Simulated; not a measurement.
# PdH3Eu, PBE: a self-consistent calculation at fixed positions

Program: an electronic-structure code (development build), plane waves with its own PAW datasets. The cell matches entry 4343724 of the Crystallography Open Database, at 1.006 times its volume per atom.

## Input

Lengths are in Å, energies in eV and positions fractional. Keys for the starting density, mixing and convergence are left out.

```yaml
crystal:
  lattice:
    - [3.807076, 0.0, 0.0]
    - [0.0, 3.807076, 0.0]
    - [0.0, 0.0, 3.807076]
  atoms:
    - { symbol: Pd, position: [0.0, 0.0, 0.0] }
    - { symbol: H, position: [0.5, 0.0, 0.0] }
    - { symbol: H, position: [0.0, 0.5, 0.0] }
    - { symbol: H, position: [0.0, 0.0, 0.5] }
    - { symbol: Eu, position: [0.5, 0.5, 0.5] }
kpoints:
  mp_grid: { grid: [5, 5, 5], shift: [0.0, 0.0, 0.0] }
magnetization:
  spin_polarized: false
scf:
  occupations: { method: fermi_dirac }
  lower_state_search: "off"
hamiltonian:
  pseudopotentials: { kind: paw }
  xc: pbe
basis:
  ecutwfc: 420
```

## Result

- Free energy: -15782.8000 eV per cell, -3156.5600 eV per atom (its zero depends on the PAW datasets)
- Energy extrapolated to zero smearing: -15782.3890 eV per cell
- Valence electrons: 38
- k-points at the start of the run: 10
- Spin: not polarised

Electrons near each atom are the smooth valence density's integral over a sphere (radii in Å: Pd 1.40, H 0.66, Eu 1.40). The spheres may overlap, only waves up to 11 Å⁻¹ are summed, and the values aren't ionic charges.

| Atom | Electrons |
|---|---|
| Pd 1 | 17.50 |
| H 2 | 0.64 |
| H 3 | 0.64 |
| H 4 | 0.64 |
| Eu 5 | 14.72 |

Long-wave Fourier components of the smooth valence density, as its integral over the cell times exp(-iG·r), in electrons:

| h k l | d, Å | Re | Im |
|---|---|---|---|
| 0 0 1 | 3.807 | 2.87 | 0.00 |
| 0 1 0 | 3.807 | 2.87 | 0.00 |
| 1 0 0 | 3.807 | 2.87 | 0.00 |
| 0 1 1 | 2.692 | 18.7 | 0.00 |
| 0 1 -1 | 2.692 | 18.7 | 0.00 |
| 1 0 1 | 2.692 | 18.7 | 0.00 |
| 1 0 -1 | 2.692 | 18.7 | 0.00 |
| 1 1 0 | 2.692 | 18.7 | 0.00 |
| 1 -1 0 | 2.692 | 18.7 | 0.00 |
| 1 1 1 | 2.198 | 0.05 | 0.00 |
| 1 1 -1 | 2.198 | 0.05 | 0.00 |
| 1 -1 1 | 2.198 | 0.05 | 0.00 |
| 1 -1 -1 | 2.198 | 0.05 | 0.00 |
| 0 0 2 | 1.903 | 13.4 | 0.00 |

This state isn't known to be the ground state.
